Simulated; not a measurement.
# F6TiLa2, r2SCAN +U: a self-consistent calculation at fixed positions

Program: an electronic-structure code (development build), plane waves with its own PAW datasets. The cell is a known structure type with other elements put in, then strained and with its atoms displaced. It was generated, and needn't be a real material.

## Input

Lengths are in Å, energies in eV and positions fractional. Keys for the starting density, mixing and convergence are left out.

```yaml
crystal:
  lattice:
    - [5.45666, -0.001558, 0.017419]
    - [-2.729679, 4.763802, -0.008393]
    - [0.014191, 0.000297, 4.499889]
  atoms:
    - { symbol: F, position: [0.137764, 0.840608, 0.258361] }
    - { symbol: F, position: [0.124791, 0.311377, 0.235165] }
    - { symbol: F, position: [0.695805, 0.851265, 0.241358] }
    - { symbol: F, position: [0.845561, 0.166337, 0.751889] }
    - { symbol: F, position: [0.301181, 0.15944, 0.775745] }
    - { symbol: F, position: [0.853056, 0.696923, 0.766289] }
    - { symbol: Ti, position: [0.998021, 0.995742, 0.010312], spin: 0.74 }
    - { symbol: La, position: [0.328357, 0.660773, 0.700008] }
    - { symbol: La, position: [0.648455, 0.329889, 0.304288] }
kpoints:
  mp_grid: { grid: [4, 4, 4], shift: [0.0, 0.5, 0.0] }
magnetization:
  spin_polarized: true
scf:
  occupations: { method: fermi_dirac }
  lower_state_search: "off"
hamiltonian:
  pseudopotentials: { kind: paw }
  xc: r2scan
  hubbard:
    projectors: atomic
    sites: [{ species: Ti, l: d, u_eff: 2.83 }]
    double_counting: amf
basis:
  ecutwfc: 500
```

## Result

- Free energy: -19902.5016 eV per cell, -2211.3891 eV per atom (its zero depends on the PAW datasets)
- Valence electrons: 76
- Spin: collinear
- Total spin moment of the cell: about -0.6 μB

Electrons near each atom are the smooth valence density's integral over a sphere (radii in Å: F 0.96, Ti 1.40, La 1.40). The spheres may overlap, only waves up to 11 Å⁻¹ are summed, and the values aren't ionic charges. The spin moments are the program's own, from other spheres that don't overlap.

| Atom | Electrons | Spin moment, μB |
|---|---|---|
| F 1 | 6.84 | 0.01 |
| F 2 | 6.84 | 0.01 |
| F 3 | 6.86 | 0.00 |
| F 4 | 6.80 | 0.00 |
| F 5 | 6.85 | 0.00 |
| F 6 | 6.84 | 0.01 |
| Ti 7 | 13.79 | 0.79 |
| La 8 | 8.29 | -0.41 |
| La 9 | 8.29 | -0.41 |

Eigenvalues of the Hubbard occupation matrices (spin up; spin down):

- Ti 7 3d: 0.21 0.35 0.38 0.64 0.93; 0.21 0.22 0.23 0.36 0.39

Long-wave Fourier components of the smooth valence density, as its integral over the cell times exp(-iG·r), in electrons:

| h k l | d, Å | Re | Im |
|---|---|---|---|
| 0 1 0 | 4.763 | 11.8 | -0.23 |
| 1 -1 0 | 4.736 | 12.2 | 0.16 |
| 1 0 0 | 4.734 | 14.0 | 0.53 |
| 0 0 1 | 4.500 | 7.13 | -0.60 |
| 0 1 1 | 3.271 | 10.5 | -1.46 |
| 1 -1 1 | 3.271 | 11.2 | -0.43 |
| 0 1 -1 | 3.271 | 8.75 | 0.61 |
| 1 0 1 | 3.271 | 10.3 | -1.02 |
| 1 -1 -1 | 3.253 | 9.92 | 0.31 |
| 1 0 -1 | 3.252 | 9.24 | 0.83 |
| 1 -2 0 | 2.745 | 3.52 | -1.65 |
| 1 1 0 | 2.744 | 4.24 | 1.12 |
| 2 -1 0 | 2.728 | 3.67 | 0.66 |
| 0 2 0 | 2.381 | -11.1 | 0.96 |

This state isn't known to be the ground state.
